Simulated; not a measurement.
# F6PtMn, r2SCAN +U: a self-consistent calculation at fixed positions

Program: an electronic-structure code (development build), plane waves with its own PAW datasets. The cell is strained, with displaced atoms. It was generated, and needn't be a real material.

## Input

Lengths are in Å, energies in eV and positions fractional. Keys for the starting density, mixing and convergence are left out.

```yaml
crystal:
  lattice:
    - [5.158278, 0.023508, 0.04967]
    - [-2.55878, 4.453584, -0.148657]
    - [0.032715, -3.110128, 4.891162]
  atoms:
    - { symbol: F, position: [0.24203, 0.874626, 0.738148] }
    - { symbol: F, position: [0.86981, 0.115334, 0.741871] }
    - { symbol: F, position: [0.648499, 0.529592, 0.767272] }
    - { symbol: F, position: [0.763587, 0.11733, 0.23184] }
    - { symbol: F, position: [0.147309, 0.880533, 0.235249] }
    - { symbol: F, position: [0.371644, 0.496903, 0.253748] }
    - { symbol: Pt, position: [0.009645, 0.016596, 0.00658] }
    - { symbol: Mn, position: [0.471672, 0.996028, 0.493099] }
kpoints:
  mp_grid: { grid: [4, 5, 4], shift: [0.0, 0.0, 0.5] }
magnetization:
  spin_polarized: true
scf:
  occupations: { method: fermi_dirac }
hamiltonian:
  pseudopotentials: { kind: paw }
  xc: r2scan
  hubbard: { projectors: atomic, sites: [{ species: Mn, l: d, u_eff: 1.37 }] }
basis:
  ecutwfc: 500
```

## Result

- Free energy: -21297.8611 eV per cell, -2662.2326 eV per atom (its zero depends on the PAW datasets)
- Energy extrapolated to zero smearing: -21297.8601 eV per cell
- Valence electrons: 75
- k-points at the start of the run: 40
- Spin: collinear
- Total spin moment of the cell: about 5.0 μB

Electrons near each atom are the smooth valence density's integral over a sphere (radii in Å: F 0.96, Pt 1.40, Mn 1.40). The spheres may overlap, only waves up to 11 Å⁻¹ are summed, and the values aren't ionic charges. The spin moments are the program's own, from other spheres that don't overlap.

| Atom | Electrons | Spin moment, μB |
|---|---|---|
| F 1 | 6.75 | 0.03 |
| F 2 | 6.69 | 0.03 |
| F 3 | 6.78 | 0.02 |
| F 4 | 6.77 | 0.02 |
| F 5 | 6.75 | 0.02 |
| F 6 | 6.79 | 0.03 |
| Pt 7 | 17.36 | 0.16 |
| Mn 8 | 14.40 | 3.88 |

Eigenvalues of the Hubbard occupation matrices (spin up; spin down):

- Mn 8 3d: 0.92 0.96 0.99 1.00 1.00; 0.06 0.06 0.07 0.14 0.16

Long-wave Fourier components of the smooth valence density, as its integral over the cell times exp(-iG·r), in electrons:

| h k l | d, Å | Re | Im |
|---|---|---|---|
| 0 0 1 | 4.802 | 2.79 | -1.06 |
| 0 1 -1 | 4.329 | 2.78 | -0.79 |
| 1 0 0 | 4.268 | 2.43 | -2.86 |
| 1 -1 0 | 4.196 | 2.01 | -0.67 |
| 1 -1 1 | 3.861 | 29.7 | 2.27 |
| 1 0 -1 | 3.825 | 30.1 | 1.49 |
| 0 1 0 | 3.701 | 29.2 | 0.34 |
| 0 1 -2 | 2.881 | 15.4 | 1.97 |
| 1 0 1 | 2.793 | 13.8 | 2.89 |
| 1 -1 -1 | 2.740 | 14.7 | 1.01 |
| 1 1 -1 | 2.587 | 5.36 | 1.42 |
| 2 -1 0 | 2.579 | 2.81 | 4.31 |
| 1 -2 1 | 2.565 | 5.49 | 2.41 |
| 1 -1 2 | 2.469 | -0.07 | -0.86 |

This state isn't known to be the ground state.
